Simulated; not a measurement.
# Be6Os4, HSE06: a self-consistent calculation at fixed positions

Program: an electronic-structure code (development build), plane waves with its own PAW datasets. The cell is a known structure type with other elements put in, at an estimated volume. It was generated, and needn't be a real material.

## Input

Lengths are in Å, energies in eV and positions fractional. Keys for the starting density, mixing and convergence are left out.

```yaml
crystal:
  lattice:
    - [0.0, 2.81475, 0.0]
    - [5.503396, -1.407375, 0.0]
    - [-2.092215, 1.407375, -6.513909]
  atoms:
    - { symbol: Be, position: [0.65905, 0.80645, 0.48835] }
    - { symbol: Be, position: [0.34095, 0.19355, 0.51165] }
    - { symbol: Be, position: [0.76925, 0.65605, 0.11755] }
    - { symbol: Be, position: [0.23075, 0.34395, 0.88245] }
    - { symbol: Os, position: [0.40983, 0.76774, 0.94808] }
    - { symbol: Os, position: [0.59017, 0.23226, 0.05192] }
    - { symbol: Be, position: [0.95035, 0.63169, 0.73099] }
    - { symbol: Be, position: [0.04965, 0.36831, 0.26901] }
    - { symbol: Os, position: [0.1369, 0.98072, 0.70692] }
    - { symbol: Os, position: [0.8631, 0.01928, 0.29308] }
kpoints:
  mp_grid: { grid: [4, 2, 2], shift: [0, 0, 0] }
magnetization:
  spin_polarized: false
scf:
  occupations: { method: gaussian, width: 0.2233 }
hamiltonian:
  pseudopotentials: { kind: paw }
  xc: hse06
basis:
  ecutwfc: 420
```

## Result

The hybrid ran on the mesh above. Its free energy and density were then corrected to a 7×4×3 mesh, by adding the change that a PBE run showed between the two meshes.

- Free energy: -46089.0156 eV per cell, -4608.9016 eV per atom (its zero depends on the PAW datasets)
- Valence electrons: 76
- k-points at the start of the run: 12
- Spin: not polarised

Electrons near each atom are the smooth valence density's integral over a sphere (radii in Å: Be 1.31, Os 1.40). The spheres may overlap, only waves up to 11 Å⁻¹ are summed, and the values aren't ionic charges.

| Atom | Electrons |
|---|---|
| Be 1 | 3.27 |
| Be 2 | 3.27 |
| Be 3 | 3.85 |
| Be 4 | 3.85 |
| Os 5 | 15.88 |
| Os 6 | 15.88 |
| Be 7 | 3.58 |
| Be 8 | 3.58 |
| Os 9 | 15.76 |
| Os 10 | 15.76 |

Long-wave Fourier components of the smooth valence density, as its integral over the cell times exp(-iG·r), in electrons:

| h k l | d, Å | Re | Im |
|---|---|---|---|
| 0 0 1 | 6.514 | 18.0 | 0.00 |
| 0 1 0 | 5.240 | 26.6 | 0.00 |
| 0 1 -1 | 4.875 | 5.40 | 0.00 |
| 0 1 1 | 3.583 | -14.5 | 0.00 |
| 0 0 2 | 3.257 | -1.16 | 0.00 |
| 0 1 -2 | 3.247 | -4.28 | 0.00 |
| 0 2 -1 | 2.738 | -14.6 | 0.00 |
| 1 0 0 | 2.704 | -2.59 | 0.00 |
| 1 -1 1 | 2.704 | -2.59 | 0.00 |
| 0 2 0 | 2.620 | -1.51 | 0.00 |
| 1 0 1 | 2.620 | -0.24 | 0.00 |
| 1 -1 0 | 2.620 | -0.24 | 0.00 |
| 0 1 2 | 2.450 | -17.1 | 0.00 |
| 0 2 -2 | 2.438 | -22.2 | 0.00 |

This state isn't known to be the ground state.
